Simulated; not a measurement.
# Zr2S2Ge2, a composed functional: a self-consistent calculation at fixed positions

Program: an electronic-structure code (development build), plane waves with its own PAW datasets. The cell is a slab in vacuum. It was generated, and needn't be a real material.

## Input

Lengths are in Å, energies in eV and positions fractional. Keys for the starting density, mixing and convergence are left out.

```yaml
crystal:
  lattice:
    - [3.753771, 0.0, 0.0]
    - [-0.043052, 3.391976, 0.0]
    - [0.0, 0.0, 22.72173674]
  atoms:
    - { symbol: Zr, position: [0.897852, 0.473991, 0.59386859] }
    - { symbol: Zr, position: [0.45297, 0.002877, 0.414294] }
    - { symbol: S, position: [0.963446, 0.531641, 0.37409112] }
    - { symbol: S, position: [0.426842, 0.990781, 0.62590888] }
    - { symbol: Ge, position: [0.930543, 0.975928, 0.49780923] }
    - { symbol: Ge, position: [0.437783, 0.484335, 0.50124691] }
kpoints:
  mp_grid: { grid: [5, 5, 1], shift: [0.5, 0.5, 0.0] }
magnetization:
  spin_polarized: false
scf:
  occupations: { method: fermi_dirac }
  lower_state_search: "off"
hamiltonian:
  pseudopotentials: { kind: paw }
  xc: { exchange: r2scan, correlation: pbe }
efield:
  axis: 3
  dipole_correction: true
basis:
  ecutwfc: 500
```

## Result

- Free energy: -18811.7415 eV per cell, -3135.2902 eV per atom (its zero depends on the PAW datasets)
- Energy extrapolated to zero smearing: -18811.7099 eV per cell
- Valence electrons: 64
- k-points at the start of the run: 13
- Spin: not polarised

Electrons near each atom are the smooth valence density's integral over a sphere (radii in Å: Zr 1.40, S 1.32, Ge 1.40). The spheres may overlap, only waves up to 11 Å⁻¹ are summed, and the values aren't ionic charges.

| Atom | Electrons |
|---|---|
| Zr 1 | 10.08 |
| Zr 2 | 10.21 |
| S 3 | 5.45 |
| S 4 | 5.53 |
| Ge 5 | 13.53 |
| Ge 6 | 13.57 |

Long-wave Fourier components of the smooth valence density, as the integral over the cell of the density times exp(-iG·r), in electrons:

| h k l | d, Å | Re | Im |
|---|---|---|---|
| 0 0 1 | 22.722 | -56.1 | 0.42 |
| 0 0 2 | 11.361 | 36.6 | -0.33 |
| 0 0 3 | 7.574 | -16.0 | -0.42 |
| 0 0 4 | 5.680 | 3.35 | 1.51 |
| 0 0 5 | 4.544 | -1.61 | -2.40 |
| 0 0 6 | 3.787 | 7.54 | 2.62 |
| 1 0 0 | 3.753 | -1.11 | 1.94 |
| 1 0 1 | 3.703 | -0.49 | -0.06 |
| 1 0 -1 | 3.703 | 2.84 | -3.40 |
| 1 0 2 | 3.564 | 1.93 | -3.04 |
| 1 0 -2 | 3.564 | -4.46 | 5.29 |
| 0 1 0 | 3.392 | 0.12 | 0.17 |
| 1 0 3 | 3.363 | -2.99 | 6.65 |
| 1 0 -3 | 3.363 | 5.31 | -7.18 |

This state isn't known to be the ground state.
